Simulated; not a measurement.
# F11Hf2VSn, a composed functional: a self-consistent calculation at fixed positions

Program: an electronic-structure code (development build), plane waves with its own PAW datasets. The cell is a known structure type with other elements put in, at an estimated volume. It was generated, and needn't be a real material.

## Input

Lengths are in Å, energies in eV and positions fractional. Keys for the starting density, mixing and convergence are left out.

```yaml
crystal:
  lattice:
    - [4.651098, 3.452693, 0.0]
    - [4.651098, -3.452693, 0.0]
    - [3.47708, 0.0, -7.097601]
  atoms:
    - { symbol: F, position: [0.26589, 0.26589, 0.89111] }
    - { symbol: F, position: [0.73411, 0.73411, 0.10889] }
    - { symbol: Hf, position: [0.50282, 0.50282, 0.7662] }
    - { symbol: Hf, position: [0.49718, 0.49718, 0.2338] }
    - { symbol: V, position: [0.0, 0.0, 0.5] }
    - { symbol: F, position: [0.5, 0.5, 0.5] }
    - { symbol: F, position: [0.22143, 0.80249, 0.69197] }
    - { symbol: F, position: [0.19751, 0.77857, 0.30803] }
    - { symbol: F, position: [0.77857, 0.19751, 0.30803] }
    - { symbol: F, position: [0.80249, 0.22143, 0.69197] }
    - { symbol: F, position: [0.33117, 0.66883, 0.0] }
    - { symbol: F, position: [0.66883, 0.33117, 0.0] }
    - { symbol: Sn, position: [0.0, 0.0, 0.0] }
    - { symbol: F, position: [0.25288, 0.25288, 0.35132] }
    - { symbol: F, position: [0.74712, 0.74712, 0.64868] }
kpoints:
  mp_grid: { grid: [4, 4, 3], shift: [0.5, 0.5, 0.0] }
magnetization:
  spin_polarized: false
scf:
  occupations: { method: fermi_dirac, width: 0.0191 }
  lower_state_search: "off"
hamiltonian:
  pseudopotentials: { kind: paw }
  xc: { exchange: r2scan, correlation: pbe }
basis:
  ecutwfc: 500
```

## Result

- Free energy: -49339.5167 eV per cell, -3289.3011 eV per atom (its zero depends on the PAW datasets)
- Energy extrapolated to zero smearing: -49339.5104 eV per cell
- Valence electrons: 156
- k-points at the start of the run: 16
- Spin: not polarised

Electrons near each atom are the smooth valence density's integral over a sphere (radii in Å: F 0.96, Hf 1.40, V 1.40, Sn 1.40). The spheres may overlap, only waves up to 11 Å⁻¹ are summed, and the values aren't ionic charges.

| Atom | Electrons |
|---|---|
| F 1 | 6.81 |
| F 2 | 6.81 |
| Hf 3 | 24.18 |
| Hf 4 | 24.18 |
| V 5 | 12.02 |
| F 6 | 6.80 |
| F 7 | 6.78 |
| F 8 | 6.78 |
| F 9 | 6.78 |
| F 10 | 6.78 |
| F 11 | 6.82 |
| F 12 | 6.82 |
| Sn 13 | 12.04 |
| F 14 | 6.78 |
| F 15 | 6.78 |

Long-wave Fourier components of the smooth valence density, as its integral over the cell times exp(-iG·r), in electrons:

| h k l | d, Å | Re | Im |
|---|---|---|---|
| 0 0 1 | 7.098 | 4.75 | 0.00 |
| 0 1 0 | 5.322 | -29.8 | 0.00 |
| 1 0 0 | 5.322 | -29.8 | 0.00 |
| 0 1 1 | 4.981 | -9.70 | 0.00 |
| 1 0 1 | 4.981 | -9.70 | 0.00 |
| 1 1 1 | 4.589 | 3.53 | 0.00 |
| 1 1 0 | 4.177 | 79.4 | 0.00 |
| 0 1 -1 | 3.780 | -4.36 | 0.00 |
| 1 0 -1 | 3.780 | -4.36 | 0.00 |
| 1 1 2 | 3.595 | -22.3 | 0.00 |
| 0 0 2 | 3.549 | -19.9 | 0.00 |
| 1 -1 0 | 3.453 | 58.3 | 0.00 |
| 0 1 2 | 3.429 | 60.5 | 0.00 |
| 1 0 2 | 3.429 | 60.5 | 0.00 |

This state isn't known to be the ground state.
